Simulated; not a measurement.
# Cl6Ti2Ca2Al4, PBE: a self-consistent calculation at fixed positions

Program: an electronic-structure code (development build), plane waves with its own PAW datasets. The cell is a stack of two films. It was generated, and needn't be a real material.

## Input

Lengths are in Å, energies in eV and positions fractional. Keys for the starting density, mixing and convergence are left out.

```yaml
crystal:
  lattice:
    - [5.882068, -0.028584, -0.054288]
    - [2.965788, -5.060576, -0.049973]
    - [-0.102531, 0.049787, 11.126495]
  atoms:
    - { symbol: Cl, position: [0.289704, 0.553917, 0.067764] }
    - { symbol: Cl, position: [0.980937, 0.223202, 0.063996] }
    - { symbol: Cl, position: [0.629771, 0.899094, 0.068906] }
    - { symbol: Cl, position: [0.640757, 0.539136, 0.365287] }
    - { symbol: Cl, position: [0.98512, 0.869894, 0.353278] }
    - { symbol: Cl, position: [0.326615, 0.213896, 0.371612] }
    - { symbol: Ti, position: [0.644453, 0.222256, 0.500464] }
    - { symbol: Ti, position: [0.969108, 0.557624, 0.488062] }
    - { symbol: Ca, position: [0.861331, 0.147756, 0.773386] }
    - { symbol: Ca, position: [0.523699, 0.814591, 0.690135] }
    - { symbol: Al, position: [0.34441, 0.673561, 0.91769] }
    - { symbol: Al, position: [0.348635, 0.156715, 0.924166] }
    - { symbol: Al, position: [0.167894, 0.504211, 0.739361] }
    - { symbol: Al, position: [0.859824, 0.658375, 0.916403] }
kpoints:
  mp_grid: { grid: [4, 4, 2], shift: [0.0, 0.5, 0.5] }
magnetization:
  spin_polarized: false
scf:
  occupations: { method: fermi_dirac }
  lower_state_search: "off"
hamiltonian:
  pseudopotentials: { kind: paw }
  xc: pbe
basis:
  ecutwfc: 420
```

## Result

- Free energy: -17268.0145 eV per cell, -1233.4296 eV per atom (its zero depends on the PAW datasets)
- Energy extrapolated to zero smearing: -17267.8178 eV per cell
- Valence electrons: 98
- k-points at the start of the run: 16
- Spin: not polarised

Electrons near each atom are the smooth valence density's integral over a sphere (radii in Å: Cl 1.28, Ti 1.40, Ca 1.40, Al 1.40). The spheres may overlap, only waves up to 11 Å⁻¹ are summed, and the values aren't ionic charges.

| Atom | Electrons |
|---|---|
| Cl 1 | 6.40 |
| Cl 2 | 6.18 |
| Cl 3 | 6.34 |
| Cl 4 | 6.25 |
| Cl 5 | 6.21 |
| Cl 6 | 6.26 |
| Ti 7 | 10.69 |
| Ti 8 | 10.73 |
| Ca 9 | 8.46 |
| Ca 10 | 8.49 |
| Al 11 | 2.69 |
| Al 12 | 2.16 |
| Al 13 | 2.05 |
| Al 14 | 2.24 |

Long-wave Fourier components of the smooth valence density, as its integral over the cell times exp(-iG·r), in electrons:

| h k l | d, Å | Re | Im |
|---|---|---|---|
| 0 0 1 | 11.125 | -13.0 | 0.56 |
| 0 0 2 | 5.562 | 16.0 | 6.94 |
| 1 1 0 | 5.103 | -2.25 | 4.37 |
| 1 0 0 | 5.060 | 0.77 | 13.1 |
| 0 1 0 | 5.046 | -2.32 | -3.99 |
| 1 1 -1 | 4.674 | -2.14 | -9.29 |
| 1 0 -1 | 4.626 | 5.21 | -7.82 |
| 0 1 -1 | 4.611 | 7.52 | -2.16 |
| 1 1 1 | 4.603 | 9.63 | -3.85 |
| 1 0 1 | 4.586 | -4.52 | -12.6 |
| 0 1 1 | 4.580 | 6.08 | 9.42 |
| 1 1 -2 | 3.799 | -3.48 | 7.66 |
| 1 0 -2 | 3.764 | 2.97 | -3.32 |
| 0 1 -2 | 3.754 | -15.6 | -3.16 |

This state isn't known to be the ground state.
